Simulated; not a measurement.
# Na6O5Pb, a composed functional: a self-consistent calculation at fixed positions

Program: an electronic-structure code (development build), plane waves with its own PAW datasets. The cell is strained, with displaced atoms. It was generated, and needn't be a real material.

## Input

Lengths are in Å, energies in eV and positions fractional. Keys for the starting density, mixing and convergence are left out.

```yaml
crystal:
  lattice:
    - [0.006455, 0.082223, 5.490741]
    - [3.7896, -3.721767, 2.692715]
    - [3.817171, 3.755794, -2.683744]
  atoms:
    - { symbol: Na, position: [0.283465, 0.002605, 0.581745] }
    - { symbol: Na, position: [0.292675, 0.423765, 0.997038] }
    - { symbol: Na, position: [0.7059, 0.99816, 0.417483] }
    - { symbol: Na, position: [0.68029, 0.593486, 0.993162] }
    - { symbol: O, position: [0.001351, 0.277481, 0.286627] }
    - { symbol: O, position: [0.273351, 0.732095, 0.293791] }
    - { symbol: O, position: [0.008794, 0.726849, 0.727784] }
    - { symbol: O, position: [0.725949, 0.280248, 0.716588] }
    - { symbol: O, position: [0.434899, 0.009074, 0.000515] }
    - { symbol: Na, position: [0.726488, 0.505329, 0.497363] }
    - { symbol: Na, position: [0.22966, 0.502038, 0.497749] }
    - { symbol: Pb, position: [0.07617, 0.989238, 0.993379] }
kpoints:
  mp_grid: { grid: [4, 4, 4], shift: [0.0, 0.0, 0.5] }
magnetization:
  spin_polarized: false
scf:
  occupations: { method: fermi_dirac }
  lower_state_search: "off"
hamiltonian:
  pseudopotentials: { kind: paw }
  xc: { exchange: r2scan, correlation: pbesol }
basis:
  ecutwfc: 500
```

## Result

- Free energy: -23730.9571 eV per cell, -1977.5798 eV per atom (its zero depends on the PAW datasets)
- Energy extrapolated to zero smearing: -23730.9571 eV per cell
- Valence electrons: 98
- k-points at the start of the run: 32
- Spin: not polarised

Electrons near each atom are the smooth valence density's integral over a sphere (radii in Å: Na 1.40, O 0.95, Pb 1.40). The spheres may overlap, only waves up to 11 Å⁻¹ are summed, and the values aren't ionic charges.

| Atom | Electrons |
|---|---|
| Na 1 | 8.62 |
| Na 2 | 8.53 |
| Na 3 | 8.52 |
| Na 4 | 8.49 |
| O 5 | 5.68 |
| O 6 | 5.72 |
| O 7 | 5.75 |
| O 8 | 5.70 |
| O 9 | 5.75 |
| Na 10 | 8.82 |
| Na 11 | 8.81 |
| Pb 12 | 12.32 |

Long-wave Fourier components of the smooth valence density, as the integral over the cell of the density times exp(-iG·r), in electrons:

| h k l | d, Å | Re | Im |
|---|---|---|---|
| 0 0 1 | 5.385 | -1.99 | 0.79 |
| 0 1 0 | 5.337 | -0.52 | 1.49 |
| 1 0 0 | 4.506 | 4.28 | -7.78 |
| 1 1 0 | 4.456 | 7.01 | -6.47 |
| 1 0 -1 | 4.447 | 3.36 | -7.16 |
| 1 1 -1 | 4.379 | 5.36 | -6.33 |
| 0 1 1 | 3.803 | 4.28 | 0.69 |
| 0 1 -1 | 3.779 | 4.52 | 0.90 |
| 1 0 1 | 2.925 | -3.04 | -4.69 |
| 1 1 1 | 2.917 | -1.38 | -3.06 |
| 1 -1 0 | 2.907 | -0.94 | -4.75 |
| 1 -1 -1 | 2.896 | -1.07 | -5.36 |
| 1 0 -2 | 2.876 | -4.44 | -6.13 |
| 1 2 0 | 2.866 | -2.44 | -3.36 |

This state isn't known to be the ground state.
